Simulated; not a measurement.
# Cs2SnCl6, PBE: a self-consistent calculation at fixed positions

Program: an electronic-structure code (development build), plane waves with its own PAW datasets. The cell is disordered. It was generated, and needn't be a real material.

## Input

Lengths are in Å, energies in eV and positions fractional. Keys for the starting density, mixing and convergence are left out.

```yaml
crystal:
  lattice:
    - [6.620719, -0.420277, 0.378334]
    - [0.526409, 6.301526, 0.095341]
    - [-0.406019, 0.813432, 6.721416]
  atoms:
    - { symbol: Cs, position: [0.186537, 0.386784, 0.873401] }
    - { symbol: Cs, position: [0.597868, 0.893313, 0.73365] }
    - { symbol: Sn, position: [0.091127, 0.938853, 0.597567] }
    - { symbol: Cl, position: [0.964312, 0.792511, 0.076775] }
    - { symbol: Cl, position: [0.479251, 0.134042, 0.258728] }
    - { symbol: Cl, position: [0.563321, 0.56723, 0.266326] }
    - { symbol: Cl, position: [0.267794, 0.811223, 0.279255] }
    - { symbol: Cl, position: [0.08045, 0.465911, 0.370233] }
    - { symbol: Cl, position: [0.842388, 0.13744, 0.180594] }
kpoints:
  mp_grid: { grid: [3, 3, 3], shift: [0.5, 0.0, 0.0] }
magnetization:
  spin_polarized: false
scf:
  occupations: { method: fermi_dirac }
  lower_state_search: "off"
hamiltonian:
  pseudopotentials: { kind: paw }
  xc: pbe
basis:
  ecutwfc: 420
```

## Result

- Free energy: -23844.3188 eV per cell, -2649.3688 eV per atom (its zero depends on the PAW datasets)
- Energy extrapolated to zero smearing: -23844.2167 eV per cell
- Valence electrons: 74
- k-points at the start of the run: 14
- Spin: not polarised

Electrons near each atom are the smooth valence density's integral over a sphere (radii in Å: Cs 1.40, Sn 1.40, Cl 1.28). The spheres may overlap, only waves up to 11 Å⁻¹ are summed, and the values aren't ionic charges.

| Atom | Electrons |
|---|---|
| Cs 1 | 6.69 |
| Cs 2 | 6.69 |
| Sn 3 | 11.98 |
| Cl 4 | 6.19 |
| Cl 5 | 6.11 |
| Cl 6 | 6.12 |
| Cl 7 | 6.15 |
| Cl 8 | 6.12 |
| Cl 9 | 6.13 |

Long-wave Fourier components of the smooth valence density, as the integral over the cell of the density times exp(-iG·r), in electrons:

| h k l | d, Å | Re | Im |
|---|---|---|---|
| 0 0 1 | 6.725 | -4.08 | -12.6 |
| 1 0 0 | 6.643 | 9.61 | -9.83 |
| 0 1 0 | 6.269 | 11.5 | 7.71 |
| 0 1 1 | 4.915 | -7.73 | 3.27 |
| 1 0 -1 | 4.758 | -4.73 | 1.79 |
| 1 0 1 | 4.694 | 1.10 | 11.1 |
| 1 1 0 | 4.611 | 4.63 | 4.59 |
| 1 -1 0 | 4.509 | 0.83 | -0.18 |
| 0 1 -1 | 4.315 | -2.63 | -9.41 |
| 1 1 1 | 3.965 | -4.93 | 0.48 |
| 1 -1 -1 | 3.937 | 4.22 | -2.31 |
| 1 1 -1 | 3.659 | -6.43 | 12.4 |
| 1 -1 1 | 3.579 | -2.02 | 12.5 |
| 0 0 2 | 3.362 | -12.5 | -5.04 |

This state isn't known to be the ground state.
